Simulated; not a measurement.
# Al2Th, r2SCAN +U with spin-orbit coupling: a self-consistent calculation at fixed positions

Program: an electronic-structure code (development build), plane waves with its own PAW datasets. The cell is strained, with displaced atoms. It was generated, and needn't be a real material.

## Input

Lengths are in Å, energies in eV and positions fractional. Keys for the starting density, mixing and convergence are left out.

```yaml
crystal:
  lattice:
    - [4.383809, -0.059355, -0.007761]
    - [-2.243308, 3.970633, 0.015896]
    - [-0.007361, 0.01316, 4.086797]
  atoms:
    - { symbol: Al, position: [0.378772, 0.68393, 0.501297] }
    - { symbol: Al, position: [0.66215, 0.355065, 0.47214] }
    - { symbol: Th, position: [0.99572, 0.994666, 0.007734] }
kpoints:
  mp_grid: { grid: [5, 5, 5], shift: [0.5, 0.5, 0.5] }
magnetization:
  noncollinear: true
  spin_orbit: true
scf:
  occupations: { method: fermi_dirac }
hamiltonian:
  pseudopotentials: { kind: paw_fr }
  xc: r2scan
  hubbard:
    projectors: all-electron-ortho-atomic
    sites: [{ species: Th, l: f, u_eff: 2.11 }]
basis:
  ecutwfc: 500
```

## Result

- Free energy: -14294.8100 eV per cell, -4764.9367 eV per atom (its zero depends on the PAW datasets)
- Energy extrapolated to zero smearing: -14294.7967 eV per cell
- Valence electrons: 18
- k-points at the start of the run: 63
- Spin: spinor wavefunctions, with every site's spin moment under 0.01 μB

Electrons near each atom are the smooth valence density's integral over a sphere (radii in Å: Al 1.40, Th 1.40). The spheres may overlap, only waves up to 11 Å⁻¹ are summed, and the values aren't ionic charges.

| Atom | Electrons |
|---|---|
| Al 1 | 2.24 |
| Al 2 | 2.23 |
| Th 3 | 8.43 |

Eigenvalues of the Hubbard occupation matrices (spin and orbital together):

- Th 3 5f: 0.01 0.01 0.01 0.01 0.02 0.02 0.02 0.02 0.02 0.02 0.02 0.02 0.03 0.03

Long-wave Fourier components of the smooth valence density, as the integral over the cell of the density times exp(-iG·r), in electrons:

| h k l | d, Å | Re | Im |
|---|---|---|---|
| 0 0 1 | 4.087 | 3.67 | -0.54 |
| 0 1 0 | 3.940 | 4.64 | 0.37 |
| 1 -1 0 | 3.874 | 4.97 | -0.03 |
| 1 0 0 | 3.788 | 4.14 | 0.34 |
| 0 1 1 | 2.845 | 3.60 | -0.07 |
| 0 1 -1 | 2.828 | 3.63 | 0.16 |
| 1 -1 -1 | 2.820 | 3.47 | 0.10 |
| 1 -1 1 | 2.803 | 3.27 | -0.16 |
| 1 0 -1 | 2.778 | 3.42 | 0.14 |
| 1 0 1 | 2.778 | 3.55 | -0.09 |
| 1 -2 0 | 2.280 | 1.72 | -0.08 |
| 1 1 0 | 2.227 | 1.49 | 0.12 |
| 2 -1 0 | 2.191 | 1.35 | 0.05 |
| 0 0 2 | 2.043 | 0.92 | -0.13 |

This state isn't known to be the ground state.
